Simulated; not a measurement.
# Cd2Cr2F12, PBE +U: a self-consistent calculation at fixed positions

Program: an electronic-structure code (development build), plane waves with its own PAW datasets. The cell matches entry 1525283 of the Crystallography Open Database, at 0.989 times its volume per atom.

## Input

Lengths are in Å, energies in eV and positions fractional. Keys for the starting density, mixing and convergence are left out.

```yaml
crystal:
  lattice:
    - [2.56007519, 1.47805991, 4.67355173]
    - [-2.56007519, 1.47805991, 4.67355173]
    - [0.0, -5.91223963, 9.34710347]
  atoms:
    - { symbol: Cd, position: [0.5, 0.5, 0.25] }
    - { symbol: Cd, position: [0.5, 0.5, 0.75] }
    - { symbol: Cr, position: [0.0, 0.0, 0.0] }
    - { symbol: Cr, position: [0.0, 0.0, 0.5] }
    - { symbol: F, position: [0.22, 0.63, 0.4625] }
    - { symbol: F, position: [0.22, 0.63, 0.9625] }
    - { symbol: F, position: [0.925, 0.22, 0.315] }
    - { symbol: F, position: [0.925, 0.22, 0.815] }
    - { symbol: F, position: [0.63, 0.925, 0.11] }
    - { symbol: F, position: [0.63, 0.925, 0.61] }
    - { symbol: F, position: [0.78, 0.37, 0.0375] }
    - { symbol: F, position: [0.78, 0.37, 0.5375] }
    - { symbol: F, position: [0.075, 0.78, 0.185] }
    - { symbol: F, position: [0.075, 0.78, 0.685] }
    - { symbol: F, position: [0.37, 0.075, 0.39] }
    - { symbol: F, position: [0.37, 0.075, 0.89] }
kpoints:
  mp_grid: { grid: [4, 4, 2], shift: [0.0, 0.0, 0.5] }
magnetization:
  spin_polarized: true
scf:
  occupations: { method: gaussian, width: 0.0507 }
hamiltonian:
  pseudopotentials: { kind: paw }
  xc: pbe
  hubbard:
    projectors: all-electron-ortho-atomic
    sites: [{ species: Cr, l: d, u_eff: 2.32 }]
basis:
  ecutwfc: 420
```

## Result

- Free energy: -32965.6204 eV per cell, -2060.3513 eV per atom (its zero depends on the PAW datasets)
- Energy extrapolated to zero smearing: -32965.6204 eV per cell
- Valence electrons: 152
- k-points at the start of the run: 16
- Spin: collinear
- Total spin moment of the cell: about 4.0 μB

Electrons near each atom are the smooth valence density's integral over a sphere (radii in Å: Cd 1.40, Cr 1.40, F 0.96). The spheres may overlap, only waves up to 11 Å⁻¹ are summed, and the values aren't ionic charges. The spin moments are the program's own, from other spheres that don't overlap.

| Atom | Electrons | Spin moment, μB |
|---|---|---|
| Cd 1 | 18.60 | 0.00 |
| Cd 2 | 18.60 | 0.00 |
| Cr 3 | 14.98 | 1.63 |
| Cr 4 | 14.98 | 1.63 |
| F 5 | 6.72 | 0.00 |
| F 6 | 6.72 | 0.00 |
| F 7 | 6.72 | 0.00 |
| F 8 | 6.72 | 0.00 |
| F 9 | 6.72 | 0.00 |
| F 10 | 6.72 | 0.00 |
| F 11 | 6.72 | 0.00 |
| F 12 | 6.72 | 0.00 |
| F 13 | 6.72 | 0.00 |
| F 14 | 6.72 | 0.00 |
| F 15 | 6.72 | 0.00 |
| F 16 | 6.72 | 0.00 |

Long-wave Fourier components of the smooth valence density, as its integral over the cell times exp(-iG·r), in electrons:

| h k l | d, Å | Re | Im |
|---|---|---|---|
| 1 1 2 | 4.674 | 1.53 | 0.00 |
| 0 1 0 | 4.228 | -0.41 | 0.00 |
| 1 0 0 | 4.228 | -0.41 | 0.00 |
| 0 0 2 | 4.228 | -0.41 | 0.00 |
| 0 1 2 | 3.748 | 56.8 | 0.00 |
| 1 0 2 | 3.748 | 56.8 | 0.00 |
| 1 1 0 | 3.748 | 56.8 | 0.00 |
| 1 2 2 | 2.750 | 39.7 | 0.00 |
| 2 1 2 | 2.750 | 39.7 | 0.00 |
| 1 1 4 | 2.750 | 39.7 | 0.00 |
| 1 -1 0 | 2.560 | 12.5 | 0.00 |
| 0 1 -2 | 2.560 | 12.5 | 0.00 |
| 1 0 -2 | 2.560 | 12.5 | 0.00 |
| 1 2 4 | 2.370 | -12.9 | 0.00 |

This state isn't known to be the ground state.
